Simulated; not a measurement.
# PaNa3F8, r2SCAN: a self-consistent calculation at fixed positions

Program: an electronic-structure code (development build), plane waves with its own PAW datasets. The cell is disordered. It was generated, and needn't be a real material.

## Input

Lengths are in Å, energies in eV and positions fractional. Keys for the starting density, mixing and convergence are left out.

```yaml
crystal:
  lattice:
    - [5.185316, -0.759677, 0.580138]
    - [0.006284, 6.006161, 0.261852]
    - [1.62009, -0.169263, 5.478]
  atoms:
    - { symbol: Pa, position: [0.862407, 0.72964, 0.320791] }
    - { symbol: Na, position: [0.929564, 0.202722, 0.007212] }
    - { symbol: Na, position: [0.253536, 0.890202, 0.617759] }
    - { symbol: Na, position: [0.752009, 0.219662, 0.574494] }
    - { symbol: F, position: [0.178133, 0.433383, 0.625201] }
    - { symbol: F, position: [0.78693, 0.778206, 0.90381] }
    - { symbol: F, position: [0.157437, 0.575136, 0.897837] }
    - { symbol: F, position: [0.198568, 0.120482, 0.237234] }
    - { symbol: F, position: [0.470794, 0.205781, 0.318347] }
    - { symbol: F, position: [0.427228, 0.473696, 0.31636] }
    - { symbol: F, position: [0.677043, 0.505588, 0.023255] }
    - { symbol: F, position: [0.89618, 0.56064, 0.724727] }
kpoints:
  mp_grid: { grid: [4, 3, 4], shift: [0.0, 0.5, 0.5] }
magnetization:
  spin_polarized: false
scf:
  occupations: { method: fermi_dirac, width: 0.0653 }
  lower_state_search: "off"
hamiltonian:
  pseudopotentials: { kind: paw }
  xc: r2scan
basis:
  ecutwfc: 500
```

## Result

- Free energy: -24584.4682 eV per cell, -2048.7057 eV per atom (its zero depends on the PAW datasets)
- Energy extrapolated to zero smearing: -24584.3914 eV per cell
- Valence electrons: 96
- k-points at the start of the run: 24
- Spin: not polarised

Electrons near each atom are the smooth valence density's integral over a sphere (radii in Å: Pa 1.40, Na 1.40, F 0.96). The spheres may overlap, only waves up to 11 Å⁻¹ are summed, and the values aren't ionic charges.

| Atom | Electrons |
|---|---|
| Pa 1 | 9.52 |
| Na 2 | 8.37 |
| Na 3 | 8.36 |
| Na 4 | 8.29 |
| F 5 | 6.74 |
| F 6 | 6.78 |
| F 7 | 6.74 |
| F 8 | 6.70 |
| F 9 | 6.79 |
| F 10 | 6.69 |
| F 11 | 6.77 |
| F 12 | 6.83 |

Long-wave Fourier components of the smooth valence density, as its integral over the cell times exp(-iG·r), in electrons:

| h k l | d, Å | Re | Im |
|---|---|---|---|
| 0 1 0 | 5.939 | -14.4 | -3.60 |
| 0 0 1 | 5.252 | -2.06 | -0.21 |
| 1 0 0 | 4.800 | 12.2 | 4.15 |
| 1 0 1 | 4.546 | 6.71 | 24.5 |
| 0 1 1 | 4.084 | -15.8 | -2.47 |
| 1 -1 0 | 4.053 | 2.63 | -10.8 |
| 0 1 -1 | 3.800 | 4.80 | 11.3 |
| 1 -1 1 | 3.766 | 0.09 | -16.3 |
| 1 1 0 | 3.478 | -3.14 | 2.32 |
| 1 1 1 | 3.471 | -0.29 | -10.1 |
| 1 0 -1 | 3.003 | 10.4 | -3.77 |
| 0 2 0 | 2.969 | -3.20 | -10.0 |
| 1 -1 -1 | 2.843 | 16.1 | 26.0 |
| 1 0 2 | 2.818 | -0.90 | 8.05 |

This state isn't known to be the ground state.
